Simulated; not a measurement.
# Hg2W2O8, a composed functional +U: a self-consistent calculation at fixed positions

Program: an electronic-structure code (development build), plane waves with its own PAW datasets. The cell is a known structure type with other elements put in, at an estimated volume. It was generated, and needn't be a real material.

## Input

Lengths are in Å, energies in eV and positions fractional. Keys for the starting density, mixing and convergence are left out.

```yaml
crystal:
  lattice:
    - [5.034318, 0.0, 0.0]
    - [-0.783625, 6.198933, 0.0]
    - [-0.228512, 0.122386, 5.215368]
  atoms:
    - { symbol: Hg, position: [0.5065, 0.6608, 0.2555] }
    - { symbol: Hg, position: [0.4935, 0.3392, 0.7445] }
    - { symbol: W, position: [0.9775, 0.1729, 0.2447] }
    - { symbol: W, position: [0.0225, 0.8271, 0.7553] }
    - { symbol: O, position: [0.2635, 0.3802, 0.4015] }
    - { symbol: O, position: [0.7365, 0.6198, 0.5985] }
    - { symbol: O, position: [0.2175, 0.909, 0.4465] }
    - { symbol: O, position: [0.7825, 0.091, 0.5535] }
    - { symbol: O, position: [0.7527, 0.3567, 0.0745] }
    - { symbol: O, position: [0.2473, 0.6433, 0.9255] }
    - { symbol: O, position: [0.7845, 0.8778, 0.0729] }
    - { symbol: O, position: [0.2155, 0.1222, 0.9271] }
kpoints:
  mp_grid: { grid: [4, 3, 4], shift: [0.0, 0.5, 0.0] }
magnetization:
  spin_polarized: false
scf:
  occupations: { method: methfessel_paxton, width: 0.0139 }
  lower_state_search: "off"
hamiltonian:
  pseudopotentials: { kind: paw }
  xc: { exchange: rpw86, correlation: lyp }
  hubbard:
    projectors: all-electron-ortho-atomic
    sites: [{ species: Hg, l: d, u_eff: 2.7 }]
basis:
  ecutwfc: 420
```

## Result

- Free energy: -53238.9433 eV per cell, -4436.5786 eV per atom (its zero depends on the PAW datasets)
- Energy extrapolated to zero smearing: -53238.9433 eV per cell
- Valence electrons: 116
- k-points at the start of the run: 26
- Spin: not polarised

Electrons near each atom are the smooth valence density's integral over a sphere (radii in Å: Hg 1.40, W 1.40, O 0.95). The spheres may overlap, only waves up to 11 Å⁻¹ are summed, and the values aren't ionic charges.

| Atom | Electrons |
|---|---|
| Hg 1 | 18.74 |
| Hg 2 | 18.74 |
| W 3 | 12.54 |
| W 4 | 12.54 |
| O 5 | 5.71 |
| O 6 | 5.71 |
| O 7 | 5.64 |
| O 8 | 5.64 |
| O 9 | 5.69 |
| O 10 | 5.69 |
| O 11 | 5.69 |
| O 12 | 5.69 |

Eigenvalues of the Hubbard occupation matrices (for one spin):

- Hg 1 5d: 0.97 0.98 0.99 1.00 1.00
- Hg 2 5d: 0.97 0.98 0.99 1.00 1.00

Long-wave Fourier components of the smooth valence density, as its integral over the cell times exp(-iG·r), in electrons:

| h k l | d, Å | Re | Im |
|---|---|---|---|
| 0 1 0 | 6.197 | -5.58 | 0.00 |
| 0 0 1 | 5.215 | -0.14 | 0.00 |
| 1 0 0 | 4.990 | -8.45 | 0.00 |
| 1 -1 0 | 4.147 | 27.8 | 0.00 |
| 0 1 1 | 4.037 | 6.32 | 0.00 |
| 0 1 -1 | 3.945 | -6.85 | 0.00 |
| 1 0 -1 | 3.681 | -1.02 | 0.00 |
| 1 1 0 | 3.670 | 27.3 | 0.00 |
| 1 0 1 | 3.535 | 5.65 | 0.00 |
| 1 -1 -1 | 3.327 | -39.8 | 0.00 |
| 1 -1 1 | 3.171 | 33.5 | 0.00 |
| 0 2 0 | 3.099 | -16.8 | 0.00 |
| 1 1 -1 | 3.024 | 30.9 | 0.00 |
| 1 1 1 | 2.979 | -29.6 | 0.00 |

This state isn't known to be the ground state.
